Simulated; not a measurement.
# B2Co3Y, r2SCAN: a self-consistent calculation at fixed positions

Program: an electronic-structure code (development build), plane waves with its own PAW datasets. The cell is strained, with displaced atoms. It was generated, and needn't be a real material.

## Input

Lengths are in Å, energies in eV and positions fractional. Keys for the starting density, mixing and convergence are left out.

```yaml
crystal:
  lattice:
    - [2.474057, 4.470823, 0.047181]
    - [-2.617629, 4.553714, 0.031809]
    - [0.009261, 0.027476, 3.069883]
  atoms:
    - { symbol: B, position: [0.3297, 0.357485, 0.974052] }
    - { symbol: B, position: [0.695935, 0.64507, 0.992263] }
    - { symbol: Co, position: [0.502173, 0.515477, 0.508643] }
    - { symbol: Co, position: [0.51266, 0.960621, 0.47014] }
    - { symbol: Co, position: [0.986554, 0.497707, 0.488006] }
    - { symbol: "Y", position: [0.01608, 0.003442, 0.000175] }
kpoints:
  mp_grid: { grid: [4, 4, 6], shift: [0.5, 0.0, 0.0] }
magnetization:
  spin_polarized: false
scf:
  occupations: { method: fermi_dirac }
  lower_state_search: "off"
hamiltonian:
  pseudopotentials: { kind: paw }
  xc: r2scan
basis:
  ecutwfc: 500
```

## Result

- Free energy: -19568.9486 eV per cell, -3261.4914 eV per atom (its zero depends on the PAW datasets)
- Energy extrapolated to zero smearing: -19568.8867 eV per cell
- Valence electrons: 68
- k-points at the start of the run: 48
- Spin: not polarised

Electrons near each atom are the smooth valence density's integral over a sphere (radii in Å: B 1.15, Co 1.39, Y 1.40). The spheres may overlap, only waves up to 11 Å⁻¹ are summed, and the values aren't ionic charges.

| Atom | Electrons |
|---|---|
| B 1 | 2.75 |
| B 2 | 3.08 |
| Co 3 | 17.23 |
| Co 4 | 17.07 |
| Co 5 | 17.35 |
| Y 6 | 8.95 |

Long-wave Fourier components of the smooth valence density, as its integral over the cell times exp(-iG·r), in electrons:

| h k l | d, Å | Re | Im |
|---|---|---|---|
| 1 1 0 | 4.510 | -9.01 | -6.36 |
| 0 1 0 | 4.495 | -10.2 | 4.72 |
| 1 0 0 | 4.373 | -8.93 | 2.00 |
| 0 0 1 | 3.070 | -29.9 | -2.35 |
| 1 2 0 | 2.626 | -4.19 | -1.88 |
| 1 1 1 | 2.559 | 14.0 | 7.39 |
| 2 1 0 | 2.553 | -5.28 | -0.99 |
| 1 -1 0 | 2.545 | -4.86 | 3.36 |
| 0 1 1 | 2.539 | 15.5 | -5.78 |
| 0 1 -1 | 2.531 | 14.3 | -1.77 |
| 1 0 1 | 2.529 | 15.0 | -1.79 |
| 1 1 -1 | 2.517 | 14.8 | 0.31 |
| 1 0 -1 | 2.496 | 14.2 | -2.85 |
| 2 2 0 | 2.255 | 33.0 | 2.59 |

This state isn't known to be the ground state.
